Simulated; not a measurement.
# C3SiOFH, PBE: a self-consistent calculation at fixed positions

Program: an electronic-structure code (development build), plane waves with its own PAW datasets. The system is an isolated atom, molecule or cluster in a periodic box.

## Input

Lengths are in Å, energies in eV and positions fractional. Keys for the starting density, mixing and convergence are left out.

```yaml
crystal:
  lattice:
    - [14.01876, 0.0, 0.0]
    - [0.0, 16.01666, 0.0]
    - [0.0, 0.0, 16.45038]
  atoms:
    - { symbol: C, position: [0.503216261, 0.401934998, 0.433279085] }
    - { symbol: C, position: [0.490072944, 0.428111898, 0.498867695] }
    - { symbol: C, position: [0.470627363, 0.466054407, 0.585074873] }
    - { symbol: Si, position: [0.519376949, 0.552069655, 0.613776485] }
    - { symbol: O, position: [0.577153944, 0.62989928, 0.639657123] }
    - { symbol: F, position: [0.514111403, 0.37010072, 0.360342877] }
    - { symbol: H, position: [0.422846056, 0.431147514, 0.622175983] }
kpoints:
  mp_grid: { grid: [1, 1, 1], shift: [0.0, 0.0, 0.0] }
magnetization:
  spin_polarized: false
scf:
  occupations: { method: fixed }
  lower_state_search: "off"
hamiltonian:
  pseudopotentials: { kind: paw }
  xc: pbe
basis:
  ecutwfc: 420
```

## Result

- Free energy: -2772.5877 eV per cell, -396.0840 eV per atom (its zero depends on the PAW datasets)
- Valence electrons: 30
- k-points at the start of the run: 1
- Spin: not polarised

Electrons near each atom are the smooth valence density's integral over a sphere (radii in Å: C 1.06, Si 1.40, O 0.95, F 0.96, H 0.66). The spheres may overlap, only waves up to 11 Å⁻¹ are summed, and the values aren't ionic charges.

| Atom | Electrons |
|---|---|
| C 1 | 5.06 |
| C 2 | 4.56 |
| C 3 | 4.35 |
| Si 4 | 4.97 |
| O 5 | 5.65 |
| F 6 | 6.82 |
| H 7 | 0.87 |

Long-wave Fourier components of the smooth valence density, as its integral over the cell times exp(-iG·r), in electrons:

| h k l | d, Å | Re | Im |
|---|---|---|---|
| 0 0 1 | 16.450 | -22.7 | 2.78 |
| 0 1 0 | 16.017 | -23.8 | -4.64 |
| 1 0 0 | 14.019 | -28.3 | 2.61 |
| 0 1 1 | 11.476 | 10.1 | 1.39 |
| 0 1 -1 | 11.476 | 26.5 | 7.14 |
| 1 0 1 | 10.670 | 20.1 | -3.37 |
| 1 0 -1 | 10.670 | 22.9 | 0.57 |
| 1 1 0 | 10.549 | 20.3 | 3.53 |
| 1 -1 0 | 10.549 | 24.6 | -6.53 |
| 1 1 1 | 8.880 | -7.46 | -3.70 |
| 1 1 -1 | 8.880 | -24.4 | -3.79 |
| 1 -1 1 | 8.880 | -25.7 | 9.66 |
| 1 -1 -1 | 8.880 | -11.9 | 0.70 |
| 0 0 2 | 8.225 | 6.21 | -3.75 |

This state isn't known to be the ground state.
